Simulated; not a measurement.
# Se4Sb2Tl2, a composed functional: a self-consistent calculation at fixed positions

Program: an electronic-structure code (development build), plane waves with its own PAW datasets. The cell is strained, with displaced atoms. It was generated, and needn't be a real material.

## Input

Lengths are in Å, energies in eV and positions fractional. Keys for the starting density, mixing and convergence are left out.

```yaml
crystal:
  lattice:
    - [4.278957, 0.021131, 0.02747]
    - [0.022749, 4.70122, 0.032152]
    - [0.078862, 0.085739, 12.287826]
  atoms:
    - { symbol: Se, position: [0.994056, 0.508761, 0.272856] }
    - { symbol: Se, position: [0.498572, 0.503611, 0.767305] }
    - { symbol: Se, position: [0.012514, 0.499037, 0.730136] }
    - { symbol: Se, position: [0.493253, 0.523617, 0.221722] }
    - { symbol: Sb, position: [0.001946, 0.997452, 0.997957] }
    - { symbol: Sb, position: [0.513585, 0.013979, 0.504985] }
    - { symbol: Tl, position: [0.483678, 0.47844, 0.002632] }
    - { symbol: Tl, position: [0.000531, 0.504692, 0.503416] }
kpoints:
  mp_grid: { grid: [3, 2, 1], shift: [0, 0, 0] }
magnetization:
  spin_polarized: false
scf:
  occupations: { method: fermi_dirac }
hamiltonian:
  pseudopotentials: { kind: paw }
  xc:
    exchange: pbe
    correlation: pbe
    exx: { coeff: 0.157, omega: 0.105 }
basis:
  ecutwfc: 420
```

## Result

The hybrid ran on the mesh above. Its free energy and density were then corrected to a 4×4×2 mesh, by adding the change that a PBE run showed between the two meshes.

- Free energy: -57740.5275 eV per cell, -7217.5659 eV per atom (its zero depends on the PAW datasets)
- Valence electrons: 120
- k-points at the start of the run: 4
- Spin: not polarised

Electrons near each atom are the smooth valence density's integral over a sphere (radii in Å: Se 1.40, Sb 1.40, Tl 1.40). The spheres may overlap, only waves up to 11 Å⁻¹ are summed, and the values aren't ionic charges.

| Atom | Electrons |
|---|---|
| Se 1 | 15.25 |
| Se 2 | 15.35 |
| Se 3 | 15.37 |
| Se 4 | 15.28 |
| Sb 5 | 12.90 |
| Sb 6 | 12.91 |
| Tl 7 | 11.26 |
| Tl 8 | 11.25 |

Long-wave Fourier components of the smooth valence density, as its integral over the cell times exp(-iG·r), in electrons:

| h k l | d, Å | Re | Im |
|---|---|---|---|
| 0 0 1 | 12.286 | 0.28 | 0.90 |
| 0 0 2 | 6.143 | -7.64 | -2.67 |
| 0 1 0 | 4.701 | -49.3 | 1.07 |
| 0 1 1 | 4.411 | 2.32 | 0.00 |
| 0 1 -1 | 4.370 | -2.47 | -0.18 |
| 1 0 0 | 4.279 | 0.06 | -1.35 |
| 0 0 3 | 4.095 | -0.53 | 0.20 |
| 1 0 1 | 4.057 | -2.15 | -2.00 |
| 1 0 -1 | 4.025 | -4.11 | -1.98 |
| 0 1 2 | 3.758 | 51.0 | -2.79 |
| 0 1 -2 | 3.709 | 50.2 | -5.53 |
| 1 0 2 | 3.532 | -0.53 | 3.77 |
| 1 0 -2 | 3.490 | 0.43 | -1.91 |
| 1 1 0 | 3.179 | -0.10 | 3.28 |

This state isn't known to be the ground state.
